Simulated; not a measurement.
# Si2Cu2Er2, PBE: a self-consistent calculation at fixed positions

Program: an electronic-structure code (development build), plane waves with its own PAW datasets. The cell is strained, with displaced atoms. It was generated, and needn't be a real material.

## Input

Lengths are in Å, energies in eV and positions fractional. Keys for the starting density, mixing and convergence are left out.

```yaml
crystal:
  lattice:
    - [3.985675, 0.088096, 0.112876]
    - [-1.916545, 3.503632, 0.042654]
    - [0.199536, 0.202268, 6.995122]
  atoms:
    - { symbol: Si, position: [0.379329, 0.71554, 0.754542] }
    - { symbol: Si, position: [0.680331, 0.345578, 0.232194] }
    - { symbol: Cu, position: [0.334904, 0.698701, 0.230377], spin: 1.0 }
    - { symbol: Cu, position: [0.598019, 0.277211, 0.73653], spin: -1.0 }
    - { symbol: Er, position: [0.998446, 0.996377, 0.030074], spin: 3.0 }
    - { symbol: Er, position: [0.944382, 0.924078, 0.48998], spin: -3.0 }
kpoints:
  mp_grid: { grid: [5, 5, 3], shift: [0.0, 0.0, 0.5] }
magnetization:
  spin_polarized: true
scf:
  occupations: { method: gaussian, width: 0.0869 }
hamiltonian:
  pseudopotentials: { kind: paw }
  xc: pbe
basis:
  ecutwfc: 420
```

## Result

- Free energy: -38697.5391 eV per cell, -6449.5898 eV per atom (its zero depends on the PAW datasets)
- Energy extrapolated to zero smearing: -38697.5265 eV per cell
- Valence electrons: 90
- k-points at the start of the run: 38
- Spin: collinear
- Total spin moment of the cell: about 0.1 μB

Electrons near each atom are the smooth valence density's integral over a sphere (radii in Å: Si 1.40, Cu 1.40, Er 1.40). The spheres may overlap, only waves up to 11 Å⁻¹ are summed, and the values aren't ionic charges. The spin moments are the program's own, from other spheres that don't overlap.

| Atom | Electrons | Spin moment, μB |
|---|---|---|
| Si 1 | 3.92 | 0.00 |
| Si 2 | 3.81 | 0.00 |
| Cu 3 | 19.09 | 0.00 |
| Cu 4 | 19.03 | 0.00 |
| Er 5 | 20.22 | 2.65 |
| Er 6 | 20.09 | -2.63 |

Long-wave Fourier components of the smooth valence density, as its integral over the cell times exp(-iG·r), in electrons:

| h k l | d, Å | Re | Im |
|---|---|---|---|
| 0 0 1 | 6.979 | 0.85 | -4.92 |
| 0 1 0 | 3.541 | 21.3 | 7.42 |
| 1 0 0 | 3.531 | 8.35 | 1.62 |
| 0 0 2 | 3.489 | -3.03 | -10.6 |
| 1 -1 0 | 3.409 | 12.9 | -4.50 |
| 1 0 1 | 3.252 | -18.2 | -16.1 |
| 0 1 1 | 3.230 | 27.9 | -4.70 |
| 0 1 -1 | 3.090 | -25.7 | -2.59 |
| 1 -1 1 | 3.088 | 21.2 | 3.64 |
| 1 0 -1 | 3.058 | 19.5 | 1.53 |
| 1 -1 -1 | 3.038 | -22.8 | 4.44 |
| 1 0 2 | 2.582 | 40.5 | 8.27 |
| 0 1 2 | 2.557 | 30.2 | 4.85 |
| 1 -1 2 | 2.464 | 38.7 | 0.40 |

This state isn't known to be the ground state. An open f shell has many self-consistent states, and a run often ends in a higher one.
